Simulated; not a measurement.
# Si4S4Hf4, a composed functional: a self-consistent calculation at fixed positions

Program: an electronic-structure code (development build), plane waves with its own PAW datasets. The cell is a slab in vacuum. It was generated, and needn't be a real material.

## Input

Lengths are in Å, energies in eV and positions fractional. Keys for the starting density, mixing and convergence are left out.

```yaml
crystal:
  lattice:
    - [8.05484, 0.0, 0.0]
    - [-0.002846, -5.018523, 0.0]
    - [0.0, 0.0, 20.8691756]
  atoms:
    - { symbol: Si, position: [0.020107, 0.635644, 0.47245523] }
    - { symbol: Si, position: [0.987739, 0.151886, 0.59177135] }
    - { symbol: Si, position: [0.989772, 0.064652, 0.4704153] }
    - { symbol: Si, position: [0.007333, 0.672754, 0.59270073] }
    - { symbol: S, position: [0.618943, 0.368117, 0.40729927] }
    - { symbol: S, position: [0.609151, 0.880425, 0.52490772] }
    - { symbol: S, position: [0.36834, 0.905698, 0.4080613] }
    - { symbol: S, position: [0.373679, 0.385801, 0.523681] }
    - { symbol: Hf, position: [0.277266, 0.370953, 0.40901912] }
    - { symbol: Hf, position: [0.268047, 0.852827, 0.52309526] }
    - { symbol: Hf, position: [0.735402, 0.897772, 0.41257255] }
    - { symbol: Hf, position: [0.744654, 0.360975, 0.53946509] }
kpoints:
  mp_grid: { grid: [3, 4, 1], shift: [0.0, 0.0, 0.0] }
magnetization:
  spin_polarized: false
scf:
  occupations: { method: fermi_dirac }
  lower_state_search: "off"
hamiltonian:
  pseudopotentials: { kind: paw }
  xc: { exchange: slater, correlation: lyp }
efield:
  axis: 3
  dipole_correction: true
basis:
  ecutwfc: 420
```

## Result

- Free energy: -67324.6187 eV per cell, -5610.3849 eV per atom (its zero depends on the PAW datasets)
- Energy extrapolated to zero smearing: -67324.5121 eV per cell
- Valence electrons: 144
- k-points at the start of the run: 7
- Spin: not polarised

Electrons near each atom are the smooth valence density's integral over a sphere (radii in Å: Si 1.40, S 1.32, Hf 1.40). The spheres may overlap, only waves up to 11 Å⁻¹ are summed, and the values aren't ionic charges.

| Atom | Electrons |
|---|---|
| Si 1 | 3.67 |
| Si 2 | 3.34 |
| Si 3 | 3.68 |
| Si 4 | 3.28 |
| S 5 | 5.28 |
| S 6 | 5.34 |
| S 7 | 5.40 |
| S 8 | 5.36 |
| Hf 9 | 23.93 |
| Hf 10 | 24.15 |
| Hf 11 | 23.93 |
| Hf 12 | 23.92 |

Long-wave Fourier components of the smooth valence density, as the integral over the cell of the density times exp(-iG·r), in electrons:

| h k l | d, Å | Re | Im |
|---|---|---|---|
| 0 0 1 | 20.869 | -130 | -19.1 |
| 0 0 2 | 10.435 | 92.5 | 28.7 |
| 1 0 0 | 8.055 | -11.8 | -0.47 |
| 1 0 1 | 7.514 | 7.70 | 8.77 |
| 1 0 -1 | 7.514 | 13.6 | -7.44 |
| 0 0 3 | 6.956 | -45.9 | -23.8 |
| 1 0 2 | 6.376 | -2.51 | -13.5 |
| 1 0 -2 | 6.376 | -12.5 | 10.8 |
| 1 0 3 | 5.265 | -2.29 | 13.0 |
| 1 0 -3 | 5.265 | 9.06 | -7.41 |
| 0 0 4 | 5.217 | 5.12 | 5.32 |
| 0 1 0 | 5.019 | 3.19 | -1.61 |
| 0 1 1 | 4.879 | -3.70 | -2.26 |
| 0 1 -1 | 4.879 | -2.48 | 3.47 |

This state isn't known to be the ground state.
